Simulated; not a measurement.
# Pd3Ta, a composed functional: a self-consistent calculation at fixed positions

Program: an electronic-structure code (development build), plane waves with its own PAW datasets. The cell is a slab in vacuum. It was generated, and needn't be a real material.

## Input

Lengths are in Å, energies in eV and positions fractional. Keys for the starting density, mixing and convergence are left out.

```yaml
crystal:
  lattice:
    - [7.169123, 0.0, 0.0]
    - [1.018056, 3.694218, 0.0]
    - [0.0, 0.0, 12.699926]
  atoms:
    - { symbol: Pd, position: [0.579601, 0.673936, 0.027169] }
    - { symbol: Pd, position: [0.761044, 0.153438, 0.108038] }
    - { symbol: Ta, position: [0.17625, 0.905178, 0.056548] }
    - { symbol: Pd, position: [0.388289, 0.323253, 0.142853] }
kpoints:
  mp_grid: { grid: [3, 5, 1], shift: [0.5, 0.0, 0.0] }
magnetization:
  spin_polarized: false
scf:
  occupations: { method: fermi_dirac }
  lower_state_search: "off"
hamiltonian:
  pseudopotentials: { kind: paw }
  xc: { exchange: { rpw86: 0.8, rpbe: 0.2 }, correlation: lda }
basis:
  ecutwfc: 420
```

## Result

- Free energy: -31260.5109 eV per cell, -7815.1277 eV per atom (its zero depends on the PAW datasets)
- Energy extrapolated to zero smearing: -31260.4080 eV per cell
- Valence electrons: 67
- k-points at the start of the run: 8
- Spin: not polarised

Electrons near each atom are the smooth valence density's integral over a sphere (radii in Å: Pd 1.40, Ta 1.40). The spheres may overlap, only waves up to 11 Å⁻¹ are summed, and the values aren't ionic charges.

| Atom | Electrons |
|---|---|
| Pd 1 | 17.31 |
| Pd 2 | 17.29 |
| Ta 3 | 10.80 |
| Pd 4 | 17.27 |

Long-wave Fourier components of the smooth valence density, as the integral over the cell of the density times exp(-iG·r), in electrons:

| h k l | d, Å | Re | Im |
|---|---|---|---|
| 0 0 1 | 12.700 | 53.4 | -32.0 |
| 1 0 0 | 6.912 | -20.9 | 3.82 |
| 0 0 2 | 6.350 | 23.2 | -44.1 |
| 1 0 1 | 6.071 | -16.3 | 14.3 |
| 1 0 -1 | 6.071 | -16.2 | -4.82 |
| 1 0 2 | 4.676 | -4.53 | 17.4 |
| 1 0 -2 | 4.676 | -8.53 | -5.98 |
| 0 0 3 | 4.233 | -2.60 | -33.9 |
| 0 1 0 | 3.694 | 2.04 | -6.63 |
| 1 1 0 | 3.691 | 14.9 | 2.57 |
| 1 0 3 | 3.610 | 5.15 | 10.3 |
| 1 0 -3 | 3.610 | -4.87 | -2.28 |
| 0 1 1 | 3.547 | -10.2 | -1.53 |
| 0 1 -1 | 3.547 | 14.5 | 1.09 |

This state isn't known to be the ground state.
